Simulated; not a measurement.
# TbO4BrBi2, RPBE: a self-consistent calculation at fixed positions

Program: an electronic-structure code (development build), plane waves with its own PAW datasets. The cell is strained, with displaced atoms. It was generated, and needn't be a real material.

## Input

Lengths are in Å, energies in eV and positions fractional. Keys for the starting density, mixing and convergence are left out.

```yaml
crystal:
  lattice:
    - [3.827478, 0.007602, 0.010263]
    - [0.007602, 3.830433, -0.008044]
    - [0.024221, -0.018985, 9.017214]
  atoms:
    - { symbol: Tb, position: [0.991105, 0.04072, 0.989655] }
    - { symbol: O, position: [0.542618, 0.96968, 0.859254] }
    - { symbol: O, position: [0.007899, 0.527778, 0.854391] }
    - { symbol: O, position: [0.45451, 0.98356, 0.157256] }
    - { symbol: O, position: [0.993534, 0.476264, 0.145148] }
    - { symbol: Br, position: [0.002236, 0.014453, 0.506098] }
    - { symbol: Bi, position: [0.48196, 0.48218, 0.733947] }
    - { symbol: Bi, position: [0.530524, 0.496795, 0.275068] }
kpoints:
  mp_grid: { grid: [5, 5, 2], shift: [0.0, 0.0, 0.5] }
magnetization:
  spin_polarized: false
scf:
  occupations: { method: fermi_dirac, width: 0.0841 }
  lower_state_search: "off"
hamiltonian:
  pseudopotentials: { kind: paw }
  xc: rpbe
basis:
  ecutwfc: 420
```

## Result

- Free energy: -39843.3711 eV per cell, -4980.4214 eV per atom (its zero depends on the PAW datasets)
- Energy extrapolated to zero smearing: -39843.1354 eV per cell
- Valence electrons: 80
- k-points at the start of the run: 25
- Spin: not polarised

Electrons near each atom are the smooth valence density's integral over a sphere (radii in Å: Tb 1.40, O 0.95, Br 1.40, Bi 1.40). The spheres may overlap, only waves up to 11 Å⁻¹ are summed, and the values aren't ionic charges.

| Atom | Electrons |
|---|---|
| Tb 1 | 17.14 |
| O 2 | 5.76 |
| O 3 | 5.76 |
| O 4 | 5.70 |
| O 5 | 5.73 |
| Br 6 | 6.11 |
| Bi 7 | 12.81 |
| Bi 8 | 12.80 |

Long-wave Fourier components of the smooth valence density, as its integral over the cell times exp(-iG·r), in electrons:

| h k l | d, Å | Re | Im |
|---|---|---|---|
| 0 0 1 | 9.017 | 21.8 | 1.10 |
| 0 0 2 | 4.508 | -7.26 | 3.00 |
| 0 1 0 | 3.830 | -1.93 | -3.50 |
| 1 0 0 | 3.827 | -0.97 | 1.32 |
| 0 1 -1 | 3.531 | 11.7 | -2.45 |
| 1 0 1 | 3.530 | 12.9 | 1.75 |
| 0 1 1 | 3.520 | 10.6 | -1.25 |
| 1 0 -1 | 3.516 | 11.3 | -0.47 |
| 0 0 3 | 3.006 | -2.26 | 3.38 |
| 1 0 2 | 2.926 | 26.3 | 0.48 |
| 0 1 -2 | 2.925 | 29.6 | -3.10 |
| 0 1 2 | 2.913 | 26.3 | -1.88 |
| 1 0 -2 | 2.910 | 31.3 | 0.17 |
| 1 1 0 | 2.713 | 10.2 | -3.15 |

This state isn't known to be the ground state.
